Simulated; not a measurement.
# SmRh3B2, PBE with spin-orbit coupling: a self-consistent calculation at fixed positions

Program: an electronic-structure code (development build), plane waves with its own PAW datasets. The cell matches entry 1510815 of the Crystallography Open Database, at 1.021 times its volume per atom.

## Input

Lengths are in Å, energies in eV and positions fractional. Keys for the starting density, mixing and convergence are left out.

```yaml
crystal:
  lattice:
    - [5.47053659, 0.0, 0.0]
    - [-2.7352683, 4.73762767, 0.0]
    - [0.0, 0.0, 3.13048008]
  atoms:
    - { symbol: Sm, position: [0.0, 0.0, 0.0], spin: 5, spin_axis: [0.67527, 0.12862, -0.72627] }
    - { symbol: Rh, position: [0.5, 0.0, 0.5], spin: 1, spin_axis: [0.67527, 0.12862, -0.72627] }
    - { symbol: Rh, position: [0.5, 0.5, 0.5], spin: 1, spin_axis: [0.67527, 0.12862, -0.72627] }
    - { symbol: Rh, position: [0.0, 0.5, 0.5], spin: 1, spin_axis: [0.67527, 0.12862, -0.72627] }
    - { symbol: B, position: [0.3333, 0.6667, 0.0] }
    - { symbol: B, position: [0.6666, 0.3333, 0.0] }
kpoints:
  mp_grid: { grid: [4, 4, 6], shift: [0.0, 0.0, 0.5] }
magnetization:
  noncollinear: true
  spin_orbit: true
scf:
  occupations: { method: fermi_dirac, width: 0.0496 }
hamiltonian:
  pseudopotentials: { kind: paw_fr }
  xc: pbe
basis:
  ecutwfc: 420
```

## Result

- Free energy: -27782.7670 eV per cell, -4630.4612 eV per atom (its zero depends on the PAW datasets)
- Energy extrapolated to zero smearing: -27782.7233 eV per cell
- Valence electrons: 73
- k-points at the start of the run: 96
- Spin: spinor wavefunctions
- Total spin moment of the cell: about (1.0, 0.2, -5.5) μB

Electrons near each atom are the smooth valence density's integral over a sphere (radii in Å: Sm 1.40, Rh 1.40, B 1.15). The spheres may overlap, only waves up to 11 Å⁻¹ are summed, and the values aren't ionic charges. The spin moments are the program's own, under a smooth weight round each atom that overlaps its neighbours', so an atom can show some of a neighbour's spin and they needn't add up to the total.

| Atom | Electrons | Spin moment (x, y, z), μB |
|---|---|---|
| Sm 1 | 13.83 | 0.91, 0.17, -5.05 |
| Rh 2 | 16.59 | 0.00, 0.00, 0.02 |
| Rh 3 | 16.59 | 0.00, 0.00, 0.02 |
| Rh 4 | 16.59 | 0.00, 0.00, 0.02 |
| B 5 | 2.95 | 0.00, 0.00, -0.01 |
| B 6 | 2.95 | 0.00, 0.00, -0.01 |

Long-wave Fourier components of the smooth valence density, as its integral over the cell times exp(-iG·r), in electrons:

| h k l | d, Å | Re | Im |
|---|---|---|---|
| 0 1 0 | 4.738 | -4.02 | 0.00 |
| 1 -1 0 | 4.738 | -4.03 | 0.00 |
| 1 0 0 | 4.738 | -4.03 | 0.00 |
| 0 0 1 | 3.131 | -21.2 | 0.00 |
| 1 -2 0 | 2.735 | 0.19 | 0.00 |
| 1 1 0 | 2.735 | 0.19 | 0.00 |
| 2 -1 0 | 2.735 | 0.19 | 0.00 |
| 0 1 1 | 2.612 | 15.9 | 0.00 |
| 0 1 -1 | 2.612 | 15.9 | 0.00 |
| 1 -1 1 | 2.612 | 15.9 | 0.00 |
| 1 -1 -1 | 2.612 | 15.9 | 0.00 |
| 1 0 1 | 2.612 | 15.9 | 0.00 |
| 1 0 -1 | 2.612 | 15.9 | 0.00 |
| 0 2 0 | 2.369 | 31.0 | 0.00 |

This state isn't known to be the ground state. An open f shell has many self-consistent states, and a run often ends in a higher one.
